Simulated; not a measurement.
# Ag2Ce2, r2SCAN: a self-consistent calculation at fixed positions

Program: an electronic-structure code (development build), plane waves with its own PAW datasets. The cell matches entry 1509183 of the Crystallography Open Database, at 1.037 times its volume per atom.

## Input

Lengths are in Å, energies in eV and positions fractional. Keys for the starting density, mixing and convergence are left out.

```yaml
crystal:
  lattice:
    - [3.82622694, 0.0, 0.0]
    - [0.0, 7.65245389, 0.0]
    - [0.0, 0.0, 3.82622694]
  atoms:
    - { symbol: Ag, position: [0.0, 0.0, 0.0] }
    - { symbol: Ag, position: [0.0, 0.5, 0.0] }
    - { symbol: Ce, position: [0.5, 0.25, 0.5], spin: 1.0 }
    - { symbol: Ce, position: [0.5, 0.75, 0.5], spin: 1.0 }
kpoints:
  mp_grid: { grid: [5, 3, 5], shift: [0.5, 0.0, 0.5] }
magnetization:
  spin_polarized: true
scf:
  occupations: { method: fermi_dirac }
hamiltonian:
  pseudopotentials: { kind: paw }
  xc: r2scan
basis:
  ecutwfc: 500
```

## Result

- Free energy: -28387.9486 eV per cell, -7096.9872 eV per atom (its zero depends on the PAW datasets)
- Energy extrapolated to zero smearing: -28387.8599 eV per cell
- Valence electrons: 62
- k-points at the start of the run: 38 (the crystal's symmetry wasn't imposed)
- Spin: collinear
- Total spin moment of the cell: about 2.7 μB

Electrons near each atom are the smooth valence density's integral over a sphere (radii in Å: Ag 1.40, Ce 1.40). The spheres may overlap, only waves up to 11 Å⁻¹ are summed, and the values aren't ionic charges. The spin moments are the program's own, from other spheres that don't overlap.

| Atom | Electrons | Spin moment, μB |
|---|---|---|
| Ag 1 | 18.09 | 0.03 |
| Ag 2 | 18.09 | 0.03 |
| Ce 3 | 9.27 | 1.15 |
| Ce 4 | 9.27 | 1.15 |

Long-wave Fourier components of the smooth valence density, as its integral over the cell times exp(-iG·r), in electrons:

| h k l | d, Å | Re | Im |
|---|---|---|---|
| 0 2 0 | 3.826 | 16.7 | 0.00 |
| 0 0 1 | 3.826 | 16.7 | 0.00 |
| 1 0 0 | 3.826 | 16.7 | 0.00 |
| 0 2 1 | 2.706 | 30.8 | 0.00 |
| 0 2 -1 | 2.706 | 30.8 | 0.00 |
| 1 2 0 | 2.706 | 30.8 | 0.00 |
| 1 -2 0 | 2.706 | 30.8 | 0.00 |
| 1 0 1 | 2.706 | 30.8 | 0.00 |
| 1 0 -1 | 2.706 | 30.8 | 0.00 |
| 1 2 1 | 2.209 | 14.0 | 0.00 |
| 1 2 -1 | 2.209 | 14.0 | 0.00 |
| 1 -2 1 | 2.209 | 14.0 | 0.00 |
| 1 -2 -1 | 2.209 | 14.0 | 0.00 |
| 0 3 1 | 2.122 | 0.00 | -0.02 |

This state isn't known to be the ground state. An open f shell has many self-consistent states, and a run often ends in a higher one.
